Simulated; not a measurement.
# O8Ni2Pt4, a composed functional: a self-consistent calculation at fixed positions

Program: an electronic-structure code (development build), plane waves with its own PAW datasets. The cell is a known structure type with other elements put in, then strained and with its atoms displaced. It was generated, and needn't be a real material.

## Input

Lengths are in Å, energies in eV and positions fractional. Keys for the starting density, mixing and convergence are left out.

```yaml
crystal:
  lattice:
    - [0.043952, 4.157329, 4.022695]
    - [4.186644, -0.11128, 4.177927]
    - [4.322347, 4.448264, -0.246983]
  atoms:
    - { symbol: O, position: [0.384852, 0.391152, 0.387562] }
    - { symbol: O, position: [0.40503, 0.858665, 0.864139] }
    - { symbol: O, position: [0.392034, 0.386377, 0.845348] }
    - { symbol: O, position: [0.860333, 0.407845, 0.873699] }
    - { symbol: O, position: [0.857634, 0.384547, 0.388311] }
    - { symbol: O, position: [0.860992, 0.86057, 0.865975] }
    - { symbol: O, position: [0.386036, 0.852836, 0.379304] }
    - { symbol: O, position: [0.851013, 0.858898, 0.415431] }
    - { symbol: Ni, position: [0.004382, 0.994534, 0.99737] }
    - { symbol: Ni, position: [0.238402, 0.253157, 0.257548] }
    - { symbol: Pt, position: [0.630188, 0.616138, 0.624178] }
    - { symbol: Pt, position: [0.113514, 0.642153, 0.625004] }
    - { symbol: Pt, position: [0.617782, 0.628787, 0.127915] }
    - { symbol: Pt, position: [0.626665, 0.126943, 0.620315] }
kpoints:
  mp_grid: { grid: [4, 4, 4], shift: [0.5, 0.0, 0.5] }
magnetization:
  spin_polarized: false
scf:
  occupations: { method: fermi_dirac }
  lower_state_search: "off"
hamiltonian:
  pseudopotentials: { kind: paw }
  xc: { exchange: { b88: 0.2, pbe: 0.8 }, correlation: pbe }
basis:
  ecutwfc: 420
```

## Result

- Free energy: -66330.6137 eV per cell, -4737.9010 eV per atom (its zero depends on the PAW datasets)
- Energy extrapolated to zero smearing: -66330.5340 eV per cell
- Valence electrons: 156
- k-points at the start of the run: 32
- Spin: not polarised

Electrons near each atom are the smooth valence density's integral over a sphere (radii in Å: O 0.95, Ni 1.38, Pt 1.40). The spheres may overlap, only waves up to 11 Å⁻¹ are summed, and the values aren't ionic charges.

| Atom | Electrons |
|---|---|
| O 1 | 5.71 |
| O 2 | 5.70 |
| O 3 | 5.68 |
| O 4 | 5.68 |
| O 5 | 5.74 |
| O 6 | 5.75 |
| O 7 | 5.69 |
| O 8 | 5.74 |
| Ni 9 | 17.72 |
| Ni 10 | 17.94 |
| Pt 11 | 17.65 |
| Pt 12 | 17.51 |
| Pt 13 | 17.43 |
| Pt 14 | 17.40 |

Long-wave Fourier components of the smooth valence density, as its integral over the cell times exp(-iG·r), in electrons:

| h k l | d, Å | Re | Im |
|---|---|---|---|
| 0 0 1 | 5.186 | -8.95 | 7.53 |
| 0 1 0 | 4.973 | -7.50 | 9.06 |
| 1 1 1 | 4.804 | -7.44 | -5.84 |
| 1 0 0 | 4.742 | -5.79 | 7.94 |
| 1 0 1 | 4.341 | -2.11 | -0.68 |
| 0 1 1 | 4.229 | -0.87 | 1.90 |
| 1 1 0 | 4.210 | 0.56 | -1.05 |
| 0 1 -1 | 3.173 | 28.3 | 0.62 |
| 1 1 2 | 3.092 | 28.0 | -0.49 |
| 1 0 -1 | 3.012 | 27.8 | -1.06 |
| 1 -1 0 | 2.970 | 27.6 | -1.34 |
| 1 2 1 | 2.956 | 27.5 | -1.23 |
| 2 1 1 | 2.891 | 27.1 | 1.64 |
| 1 0 2 | 2.711 | 27.2 | 26.3 |

This state isn't known to be the ground state.
